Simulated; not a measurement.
# As2Te2Cl2S3Ho3, PBE: a self-consistent calculation at fixed positions

Program: an electronic-structure code (development build), plane waves with its own PAW datasets. The cell is a stack of two films. It was generated, and needn't be a real material.

## Input

Lengths are in Å, energies in eV and positions fractional. Keys for the starting density, mixing and convergence are left out.

```yaml
crystal:
  lattice:
    - [4.105145, -0.069652, 0.063439]
    - [0.069652, -4.063946, 0.042041]
    - [0.273612, -0.181325, 17.859512]
  atoms:
    - { symbol: As, position: [0.791959, 0.974721, 0.066399] }
    - { symbol: As, position: [0.377597, 0.440655, 0.06417] }
    - { symbol: Te, position: [0.362282, 0.961358, 0.255848] }
    - { symbol: Te, position: [0.822012, 0.460612, 0.388459] }
    - { symbol: Cl, position: [0.334919, 0.925092, 0.474967] }
    - { symbol: Cl, position: [0.83485, 0.46032, 0.195714] }
    - { symbol: S, position: [0.412145, 0.305571, 0.640401] }
    - { symbol: S, position: [0.945038, 0.817862, 0.775866] }
    - { symbol: S, position: [0.440331, 0.278944, 0.922613] }
    - { symbol: Ho, position: [0.945568, 0.832624, 0.632485] }
    - { symbol: Ho, position: [0.393606, 0.295668, 0.783558] }
    - { symbol: Ho, position: [0.924769, 0.760753, 0.928932] }
kpoints:
  mp_grid: { grid: [5, 5, 1], shift: [0.5, 0.5, 0.0] }
magnetization:
  spin_polarized: false
scf:
  occupations: { method: fermi_dirac }
  lower_state_search: "off"
hamiltonian:
  pseudopotentials: { kind: paw }
  xc: pbe
basis:
  ecutwfc: 420
```

## Result

- Free energy: -62497.9755 eV per cell, -5208.1646 eV per atom (its zero depends on the PAW datasets)
- Energy extrapolated to zero smearing: -62496.8947 eV per cell
- Valence electrons: 157
- k-points at the start of the run: 13
- Spin: not polarised

Electrons near each atom are the smooth valence density's integral over a sphere (radii in Å: As 1.40, Te 1.40, Cl 1.28, S 1.32, Ho 1.40). The spheres may overlap, only waves up to 11 Å⁻¹ are summed, and the values aren't ionic charges.

| Atom | Electrons |
|---|---|
| As 1 | 13.94 |
| As 2 | 13.78 |
| Te 3 | 13.76 |
| Te 4 | 13.73 |
| Cl 5 | 6.10 |
| Cl 6 | 6.10 |
| S 7 | 5.43 |
| S 8 | 5.50 |
| S 9 | 5.46 |
| Ho 10 | 18.92 |
| Ho 11 | 19.11 |
| Ho 12 | 19.04 |

Long-wave Fourier components of the smooth valence density, as its integral over the cell times exp(-iG·r), in electrons:

| h k l | d, Å | Re | Im |
|---|---|---|---|
| 0 0 1 | 17.851 | 21.5 | 12.3 |
| 0 0 2 | 8.925 | -2.45 | -2.36 |
| 0 0 3 | 5.950 | 17.6 | -6.09 |
| 0 0 4 | 4.463 | -6.83 | -4.12 |
| 1 0 0 | 4.102 | 5.69 | 5.27 |
| 0 1 0 | 4.062 | 4.56 | 9.15 |
| 1 0 1 | 4.024 | 0.64 | 10.8 |
| 0 1 1 | 3.977 | -3.56 | 0.16 |
| 1 0 -1 | 3.972 | -11.6 | -6.57 |
| 0 1 -1 | 3.944 | -0.14 | -2.55 |
| 1 0 2 | 3.771 | 13.5 | 14.8 |
| 0 1 2 | 3.725 | 2.85 | 1.70 |
| 1 0 -2 | 3.685 | 14.7 | 17.9 |
| 0 1 -2 | 3.670 | -7.88 | 29.3 |

This state isn't known to be the ground state.
